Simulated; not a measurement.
# Mn2O6Ba2, r2SCAN: a self-consistent calculation at fixed positions

Program: an electronic-structure code (development build), plane waves with its own PAW datasets. The cell is a known structure type with other elements put in, at an estimated volume. It was generated, and needn't be a real material.

## Input

Lengths are in Å, energies in eV and positions fractional. Keys for the starting density, mixing and convergence are left out.

```yaml
crystal:
  lattice:
    - [0.0, 3.75997502, 3.75997502]
    - [3.75997502, 0.0, 3.75997502]
    - [3.75997502, 3.75997502, 0.0]
  atoms:
    - { symbol: Mn, position: [0.0, 0.0, 0.0], spin: 3.0 }
    - { symbol: Mn, position: [0.5, 0.5, 0.5], spin: 3.0 }
    - { symbol: O, position: [0.75, 0.25, 0.25] }
    - { symbol: O, position: [0.25, 0.75, 0.75] }
    - { symbol: O, position: [0.25, 0.75, 0.25] }
    - { symbol: O, position: [0.75, 0.25, 0.75] }
    - { symbol: O, position: [0.25, 0.25, 0.75] }
    - { symbol: O, position: [0.75, 0.75, 0.25] }
    - { symbol: Ba, position: [0.25, 0.25, 0.25] }
    - { symbol: Ba, position: [0.75, 0.75, 0.75] }
kpoints:
  mp_grid: { grid: [4, 4, 4], shift: [0.0, 0.0, 0.0] }
magnetization:
  spin_polarized: true
scf:
  occupations: { method: fermi_dirac, width: 0.0106 }
hamiltonian:
  pseudopotentials: { kind: paw }
  xc: r2scan
basis:
  ecutwfc: 500
```

## Result

- Free energy: -23156.6912 eV per cell, -2315.6691 eV per atom (its zero depends on the PAW datasets)
- Energy extrapolated to zero smearing: -23156.6912 eV per cell
- Valence electrons: 86
- k-points at the start of the run: 36 (the crystal's symmetry wasn't imposed)
- Spin: collinear
- Total spin moment of the cell: about 0.0 μB

Electrons near each atom are the smooth valence density's integral over a sphere (radii in Å: Mn 1.40, O 0.95, Ba 1.40). The spheres may overlap, only waves up to 11 Å⁻¹ are summed, and the values aren't ionic charges. The spin moments are the program's own, from other spheres that don't overlap.

| Atom | Electrons | Spin moment, μB |
|---|---|---|
| Mn 1 | 16.05 | -2.29 |
| Mn 2 | 16.05 | 2.29 |
| O 3 | 5.81 | 0.00 |
| O 4 | 5.81 | 0.00 |
| O 5 | 5.81 | 0.00 |
| O 6 | 5.81 | 0.00 |
| O 7 | 5.81 | 0.00 |
| O 8 | 5.81 | 0.00 |
| Ba 9 | 7.60 | 0.00 |
| Ba 10 | 7.60 | 0.00 |

Long-wave Fourier components of the smooth valence density, as its integral over the cell times exp(-iG·r), in electrons:

| h k l | d, Å | Re | Im |
|---|---|---|---|
| 0 1 1 | 3.760 | 23.0 | 0.00 |
| 1 0 1 | 3.760 | 23.0 | 0.00 |
| 1 1 0 | 3.760 | 23.0 | 0.00 |
| 0 1 -1 | 2.659 | 15.8 | 0.00 |
| 1 0 -1 | 2.659 | 15.8 | 0.00 |
| 1 1 2 | 2.659 | 15.8 | 0.00 |
| 1 2 1 | 2.659 | 15.8 | 0.00 |
| 1 -1 0 | 2.659 | 15.8 | 0.00 |
| 2 1 1 | 2.659 | 15.8 | 0.00 |
| 0 2 0 | 2.171 | -7.18 | 0.00 |
| 2 0 0 | 2.171 | -7.18 | 0.00 |
| 2 2 2 | 2.171 | -7.18 | 0.00 |
| 0 0 2 | 2.171 | -7.18 | 0.00 |
| 0 2 2 | 1.880 | 31.8 | 0.00 |

This state isn't known to be the ground state.
